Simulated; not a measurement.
# CoSe4SnCu2, a composed functional: a self-consistent calculation at fixed positions

Program: an electronic-structure code (development build), plane waves with its own PAW datasets. The cell is disordered. It was generated, and needn't be a real material.

## Input

Lengths are in Å, energies in eV and positions fractional. Keys for the starting density, mixing and convergence are left out.

```yaml
crystal:
  lattice:
    - [6.274905, 0.228477, 0.159256]
    - [0.172284, 5.586341, 0.081593]
    - [0.2132, 0.302624, 5.854099]
  atoms:
    - { symbol: Co, position: [0.850659, 0.874965, 0.17133] }
    - { symbol: Se, position: [0.655353, 0.835715, 0.641395] }
    - { symbol: Se, position: [0.262828, 0.373186, 0.808928] }
    - { symbol: Se, position: [0.514223, 0.463587, 0.372672] }
    - { symbol: Se, position: [0.960162, 0.341892, 0.457127] }
    - { symbol: Sn, position: [0.363074, 0.895425, 0.06934] }
    - { symbol: Cu, position: [0.723278, 0.347424, 0.915814] }
    - { symbol: Cu, position: [0.152605, 0.847263, 0.565594] }
kpoints:
  mp_grid: { grid: [3, 3, 3], shift: [0.5, 0.0, 0.0] }
magnetization:
  spin_polarized: false
scf:
  occupations: { method: fermi_dirac }
  lower_state_search: "off"
hamiltonian:
  pseudopotentials: { kind: paw }
  xc: { exchange: slater, correlation: lyp }
basis:
  ecutwfc: 420
```

## Result

- Free energy: -45272.2338 eV per cell, -5659.0292 eV per atom (its zero depends on the PAW datasets)
- Energy extrapolated to zero smearing: -45272.0392 eV per cell
- Valence electrons: 133
- k-points at the start of the run: 14
- Spin: not polarised

Electrons near each atom are the smooth valence density's integral over a sphere (radii in Å: Co 1.39, Se 1.40, Sn 1.40, Cu 1.40). The spheres may overlap, only waves up to 11 Å⁻¹ are summed, and the values aren't ionic charges.

| Atom | Electrons |
|---|---|
| Co 1 | 15.83 |
| Se 2 | 14.63 |
| Se 3 | 14.64 |
| Se 4 | 14.60 |
| Se 5 | 14.56 |
| Sn 6 | 11.98 |
| Cu 7 | 17.93 |
| Cu 8 | 17.97 |

Long-wave Fourier components of the smooth valence density, as its integral over the cell times exp(-iG·r), in electrons:

| h k l | d, Å | Re | Im |
|---|---|---|---|
| 1 0 0 | 6.256 | -0.96 | 8.96 |
| 0 0 1 | 5.842 | -10.3 | 7.59 |
| 0 1 0 | 5.566 | -3.96 | 4.94 |
| 1 0 1 | 4.402 | -2.50 | 6.37 |
| 1 1 0 | 4.296 | 15.7 | -4.47 |
| 0 1 1 | 4.163 | 11.3 | -17.0 |
| 1 0 -1 | 4.149 | -21.2 | 12.4 |
| 1 -1 0 | 4.033 | 4.96 | -2.26 |
| 0 1 -1 | 3.908 | -4.70 | -5.61 |
| 1 1 1 | 3.619 | -1.88 | -3.14 |
| 1 -1 -1 | 3.331 | -2.21 | 3.22 |
| 1 1 -1 | 3.322 | -5.02 | 13.7 |
| 1 -1 1 | 3.307 | -8.72 | -14.4 |
| 2 0 0 | 3.128 | -18.5 | -3.59 |

This state isn't known to be the ground state.
